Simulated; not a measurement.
# Ce3N2Cl6, PBE: a self-consistent calculation at fixed positions

Program: an electronic-structure code (development build), plane waves with its own PAW datasets. The cell is a crystal's, with a point defect. It was generated, and needn't be a real material.

## Input

Lengths are in Å, energies in eV and positions fractional. Keys for the starting density, mixing and convergence are left out.

```yaml
crystal:
  lattice:
    - [0.158724, 0.180636, 6.268612]
    - [6.696564, -3.114059, 3.208769]
    - [6.686174, 3.406884, -2.857121]
  atoms:
    - { symbol: Ce, position: [0.832122, 0.087759, 0.732491] }
    - { symbol: Ce, position: [0.308147, 0.283556, 0.921272] }
    - { symbol: Ce, position: [0.708296, 0.720049, 0.096202] }
    - { symbol: "N", position: [0.264826, 0.012465, 0.993418] }
    - { symbol: "N", position: [0.769206, 0.9797, 0.019135] }
    - { symbol: Cl, position: [0.761647, 0.48696, 0.517713] }
    - { symbol: Cl, position: [0.250035, 0.507549, 0.486851] }
    - { symbol: Cl, position: [0.306937, 0.994192, 0.61797] }
    - { symbol: Cl, position: [0.686188, 0.005633, 0.391341] }
    - { symbol: Cl, position: [0.156995, 0.637252, 0.962302] }
    - { symbol: Cl, position: [0.854952, 0.385526, 0.021999] }
kpoints:
  mp_grid: { grid: [4, 3, 3], shift: [0.5, 0.0, 0.0] }
magnetization:
  spin_polarized: false
scf:
  occupations: { method: fermi_dirac }
  lower_state_search: "off"
hamiltonian:
  pseudopotentials: { kind: paw }
  xc: pbe
basis:
  ecutwfc: 420
```

## Result

- Free energy: -26990.0161 eV per cell, -2453.6378 eV per atom (its zero depends on the PAW datasets)
- Energy extrapolated to zero smearing: -26989.9674 eV per cell
- Valence electrons: 88
- k-points at the start of the run: 18
- Spin: not polarised

Electrons near each atom are the smooth valence density's integral over a sphere (radii in Å: Ce 1.40, N 1.02, Cl 1.28). The spheres may overlap, only waves up to 11 Å⁻¹ are summed, and the values aren't ionic charges.

| Atom | Electrons |
|---|---|
| Ce 1 | 9.23 |
| Ce 2 | 9.29 |
| Ce 3 | 9.34 |
| N 4 | 4.69 |
| N 5 | 4.71 |
| Cl 6 | 6.23 |
| Cl 7 | 6.21 |
| Cl 8 | 6.14 |
| Cl 9 | 6.17 |
| Cl 10 | 6.26 |
| Cl 11 | 6.18 |

Long-wave Fourier components of the smooth valence density, as its integral over the cell times exp(-iG·r), in electrons:

| h k l | d, Å | Re | Im |
|---|---|---|---|
| 0 1 1 | 6.680 | 12.6 | 8.37 |
| 0 0 1 | 6.083 | 14.4 | 8.71 |
| 0 1 0 | 5.883 | 5.38 | -3.94 |
| 1 1 0 | 5.776 | -10.1 | 4.75 |
| 1 0 -1 | 5.559 | -4.90 | -5.42 |
| 1 0 0 | 4.705 | 1.79 | 6.44 |
| 1 1 -1 | 4.443 | -7.42 | -7.30 |
| 1 1 1 | 3.973 | -8.05 | 6.75 |
| 0 1 2 | 3.781 | -3.94 | 0.36 |
| 1 -1 -1 | 3.731 | 4.87 | -0.45 |
| 1 2 1 | 3.716 | 1.95 | 6.65 |
| 1 2 0 | 3.712 | 1.59 | 0.63 |
| 1 0 -2 | 3.687 | -8.62 | -4.71 |
| 0 2 1 | 3.638 | -13.1 | 4.04 |

This state isn't known to be the ground state.
